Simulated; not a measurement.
# Na2Cl8Mn3, PBE: a self-consistent calculation at fixed positions

Program: an electronic-structure code (development build), plane waves with its own PAW datasets. The cell is a crystal's, with a point defect. It was generated, and needn't be a real material.

## Input

Lengths are in Å, energies in eV and positions fractional. Keys for the starting density, mixing and convergence are left out.

```yaml
crystal:
  lattice:
    - [7.620536, 0.014889, -0.116651]
    - [-3.797374, 6.448569, 0.082073]
    - [-3.908134, 2.168576, 6.80913]
  atoms:
    - { symbol: Na, position: [0.16025, 0.855466, 0.46301] }
    - { symbol: Na, position: [0.820247, 0.136988, 0.537389] }
    - { symbol: Cl, position: [0.925098, 0.152807, 0.220741] }
    - { symbol: Cl, position: [0.917279, 0.590348, 0.25484] }
    - { symbol: Cl, position: [0.38063, 0.083033, 0.212138] }
    - { symbol: Cl, position: [0.086956, 0.934505, 0.784915] }
    - { symbol: Mn, position: [0.582093, 0.873376, 0.796549] }
    - { symbol: Cl, position: [0.109031, 0.428331, 0.767965] }
    - { symbol: Mn, position: [0.481381, 0.018673, 0.995917] }
    - { symbol: Cl, position: [0.000882, 0.555382, 0.987323] }
    - { symbol: Mn, position: [0.489286, 0.501656, 0.986967] }
    - { symbol: Cl, position: [0.430819, 0.587283, 0.219668] }
    - { symbol: Cl, position: [0.616249, 0.432546, 0.786215] }
kpoints:
  mp_grid: { grid: [3, 3, 3], shift: [0.0, 0.0, 0.5] }
magnetization:
  spin_polarized: false
scf:
  occupations: { method: fermi_dirac }
  lower_state_search: "off"
hamiltonian:
  pseudopotentials: { kind: paw }
  xc: pbe
basis:
  ecutwfc: 420
```

## Result

- Free energy: -23303.9438 eV per cell, -1792.6111 eV per atom (its zero depends on the PAW datasets)
- Energy extrapolated to zero smearing: -23303.5440 eV per cell
- Valence electrons: 119
- k-points at the start of the run: 14
- Spin: not polarised

Electrons near each atom are the smooth valence density's integral over a sphere (radii in Å: Na 1.40, Cl 1.28, Mn 1.40). The spheres may overlap, only waves up to 11 Å⁻¹ are summed, and the values aren't ionic charges.

| Atom | Electrons |
|---|---|
| Na 1 | 8.27 |
| Na 2 | 8.25 |
| Cl 3 | 6.09 |
| Cl 4 | 6.16 |
| Cl 5 | 6.18 |
| Cl 6 | 6.14 |
| Mn 7 | 13.98 |
| Cl 8 | 6.15 |
| Mn 9 | 13.83 |
| Cl 10 | 6.07 |
| Mn 11 | 14.02 |
| Cl 12 | 6.08 |
| Cl 13 | 6.10 |

Long-wave Fourier components of the smooth valence density, as its integral over the cell times exp(-iG·r), in electrons:

| h k l | d, Å | Re | Im |
|---|---|---|---|
| 0 0 1 | 6.740 | 28.3 | 8.80 |
| 1 -1 -1 | 6.286 | 12.4 | -1.31 |
| 1 0 0 | 6.210 | -18.6 | 0.70 |
| 0 1 0 | 6.137 | 6.94 | 6.33 |
| 1 0 -1 | 5.569 | -24.7 | 5.83 |
| 0 1 1 | 5.459 | -17.0 | 5.83 |
| 1 -1 0 | 5.423 | -11.4 | 3.83 |
| 1 -1 -2 | 4.061 | -12.2 | -9.63 |
| 0 1 -1 | 3.966 | -5.88 | -2.48 |
| 1 0 1 | 3.964 | -35.7 | -9.51 |
| 2 -1 -1 | 3.809 | 2.30 | -2.46 |
| 1 1 0 | 3.754 | 2.47 | -4.34 |
| 1 -2 -1 | 3.741 | 3.33 | -9.54 |
| 1 0 -2 | 3.480 | -9.71 | 0.60 |

This state isn't known to be the ground state.
